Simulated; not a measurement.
# Ni2CeSi2, PBE +U: a self-consistent calculation at fixed positions

Program: an electronic-structure code (development build), plane waves with its own PAW datasets. The cell is strained, with displaced atoms. It was generated, and needn't be a real material.

## Input

Lengths are in Å, energies in eV and positions fractional. Keys for the starting density, mixing and convergence are left out.

```yaml
crystal:
  lattice:
    - [0.041171, 4.047273, 0.012904]
    - [4.022216, 0.041171, -0.024782]
    - [2.061104, 2.028907, -4.796485]
  atoms:
    - { symbol: Ni, position: [0.742547, 0.233551, 0.512828], spin: 2, spin_axis: [0.68512, 0.22083, 0.69415] }
    - { symbol: Ni, position: [0.230502, 0.745535, 0.492792], spin: 2, spin_axis: [0.05342, -0.38624, -0.92085] }
    - { symbol: Ce, position: [0.981354, 0.973564, 0.011732], spin: 1, spin_axis: [-0.05355, -0.99504, 0.08381] }
    - { symbol: Si, position: [0.376308, 0.380882, 0.262856] }
    - { symbol: Si, position: [0.633851, 0.629548, 0.758423] }
kpoints:
  mp_grid: { grid: [5, 5, 4], shift: [0.0, 0.0, 0.0] }
magnetization:
  noncollinear: true
  spin_orbit: false
scf:
  occupations: { method: fermi_dirac }
hamiltonian:
  pseudopotentials: { kind: paw }
  xc: pbe
  hubbard:
    projectors: all-electron-ortho-atomic
    sites:
      - { species: Ce, l: f, u_eff: 6.37 }
      - { species: Ni, l: d, u_eff: 4.83 }
basis:
  ecutwfc: 420
```

## Result

- Free energy: -19524.9472 eV per cell, -3904.9894 eV per atom (its zero depends on the PAW datasets)
- Energy extrapolated to zero smearing: -19524.9004 eV per cell
- Valence electrons: 56
- k-points at the start of the run: 100
- Spin: spinor wavefunctions
- Total spin moment of the cell: about (-0.1, -1.0, 0.1) μB

Electrons near each atom are the smooth valence density's integral over a sphere (radii in Å: Ni 1.38, Ce 1.40, Si 1.40). The spheres may overlap, only waves up to 11 Å⁻¹ are summed, and the values aren't ionic charges. The spin moments are the program's own, under a smooth weight round each atom that overlaps its neighbours', so an atom can show some of a neighbour's spin and they needn't add up to the total.

| Atom | Electrons | Spin moment (x, y, z), μB |
|---|---|---|
| Ni 1 | 17.99 | 0.00, 0.00, 0.00 |
| Ni 2 | 18.00 | 0.00, 0.00, 0.00 |
| Ce 3 | 9.40 | -0.13, -0.88, 0.07 |
| Si 4 | 3.72 | 0.00, 0.00, 0.00 |
| Si 5 | 3.68 | 0.00, 0.00, 0.00 |

Eigenvalues of the Hubbard occupation matrices (spin and orbital together):

- Ni 1 3d: 0.89 0.90 0.90 0.90 0.90 0.90 0.91 0.91 0.92 0.92
- Ni 2 3d: 0.89 0.89 0.90 0.90 0.90 0.90 0.91 0.91 0.92 0.92
- Ce 3 4f: 0.00 0.00 0.01 0.01 0.01 0.01 0.01 0.01 0.01 0.01 0.01 0.01 0.01 0.98

Long-wave Fourier components of the smooth valence density, as its integral over the cell times exp(-iG·r), in electrons:

| h k l | d, Å | Re | Im |
|---|---|---|---|
| 0 0 1 | 4.790 | -24.1 | -0.02 |
| 1 0 0 | 3.736 | 4.90 | 0.92 |
| 0 1 1 | 3.724 | 4.54 | 0.88 |
| 1 0 1 | 3.719 | 0.70 | 0.33 |
| 0 1 0 | 3.692 | 4.75 | 1.19 |
| 1 1 1 | 2.882 | -20.6 | -2.98 |
| 1 -1 0 | 2.824 | -20.7 | -0.70 |
| 0 1 2 | 2.516 | 1.79 | -0.15 |
| 1 0 -1 | 2.515 | 4.58 | 0.69 |
| 1 0 2 | 2.499 | 7.93 | -0.03 |
| 0 1 -1 | 2.486 | 1.27 | 0.54 |
| 1 1 2 | 2.474 | 27.3 | 3.23 |
| 1 1 0 | 2.465 | 27.2 | 4.55 |
| 1 -1 -1 | 2.447 | 27.4 | 0.97 |

This state isn't known to be the ground state. An open f shell has many self-consistent states, and a run often ends in a higher one.
